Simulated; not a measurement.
# I4Tl2Ag2, HSE06: a self-consistent calculation at fixed positions

Program: an electronic-structure code (development build), plane waves with its own PAW datasets. The cell is strained, with displaced atoms. It was generated, and needn't be a real material.

## Input

Lengths are in Å, energies in eV and positions fractional. Keys for the starting density, mixing and convergence are left out.

```yaml
crystal:
  lattice:
    - [-4.239364, 4.154376, 3.848553]
    - [4.205369, -4.18904, 3.849281]
    - [4.279037, 4.228714, -3.886294]
  atoms:
    - { symbol: I, position: [0.665301, 0.128891, 0.825178] }
    - { symbol: I, position: [0.173574, 0.293539, 0.530899] }
    - { symbol: I, position: [0.359676, 0.810909, 0.14553] }
    - { symbol: I, position: [0.810104, 0.662744, 0.464974] }
    - { symbol: Tl, position: [0.239472, 0.227632, 0.007961] }
    - { symbol: Tl, position: [0.763202, 0.803983, 0.046041] }
    - { symbol: Ag, position: [0.255971, 0.717269, 0.482069] }
    - { symbol: Ag, position: [0.763349, 0.255812, 0.494902] }
kpoints:
  mp_grid: { grid: [2, 2, 2], shift: [0, 0, 0] }
magnetization:
  spin_polarized: false
scf:
  occupations: { method: cold, width: 0.2962 }
hamiltonian:
  pseudopotentials: { kind: paw }
  xc: hse06
basis:
  ecutwfc: 420
```

## Result

The hybrid ran on the mesh above. Its free energy and density were then corrected to a 3×3×3 mesh, by adding the change that a PBE run showed between the two meshes.

- Free energy: -68157.0389 eV per cell, -8519.6299 eV per atom (its zero depends on the PAW datasets)
- Valence electrons: 132
- k-points at the start of the run: 8
- Spin: not polarised

Electrons near each atom are the smooth valence density's integral over a sphere (radii in Å: I 1.40, Tl 1.40, Ag 1.40). The spheres may overlap, only waves up to 11 Å⁻¹ are summed, and the values aren't ionic charges.

| Atom | Electrons |
|---|---|
| I 1 | 15.13 |
| I 2 | 15.13 |
| I 3 | 15.12 |
| I 4 | 15.11 |
| Tl 5 | 11.11 |
| Tl 6 | 11.16 |
| Ag 7 | 17.95 |
| Ag 8 | 18.01 |

Long-wave Fourier components of the smooth valence density, as its integral over the cell times exp(-iG·r), in electrons:

| h k l | d, Å | Re | Im |
|---|---|---|---|
| 0 0 1 | 5.991 | -25.9 | -4.95 |
| 1 -1 0 | 5.935 | -21.1 | 12.8 |
| 1 0 -1 | 5.726 | -6.55 | -2.77 |
| 0 1 -1 | 5.695 | -1.08 | -0.24 |
| 0 1 0 | 5.676 | 4.89 | 0.57 |
| 1 0 0 | 5.645 | -2.17 | 1.94 |
| 1 -1 -1 | 4.242 | 20.1 | 4.37 |
| 1 -1 1 | 4.191 | 15.2 | 0.07 |
| 1 1 -1 | 3.849 | 1.47 | 4.99 |
| 1 0 -2 | 3.423 | 34.2 | -5.84 |
| 0 1 -2 | 3.403 | -23.2 | -0.03 |
| 2 -1 -1 | 3.391 | -35.3 | 4.47 |
| 0 1 1 | 3.391 | 43.8 | 7.41 |
| 1 -2 0 | 3.381 | -19.0 | 9.47 |

This state isn't known to be the ground state.
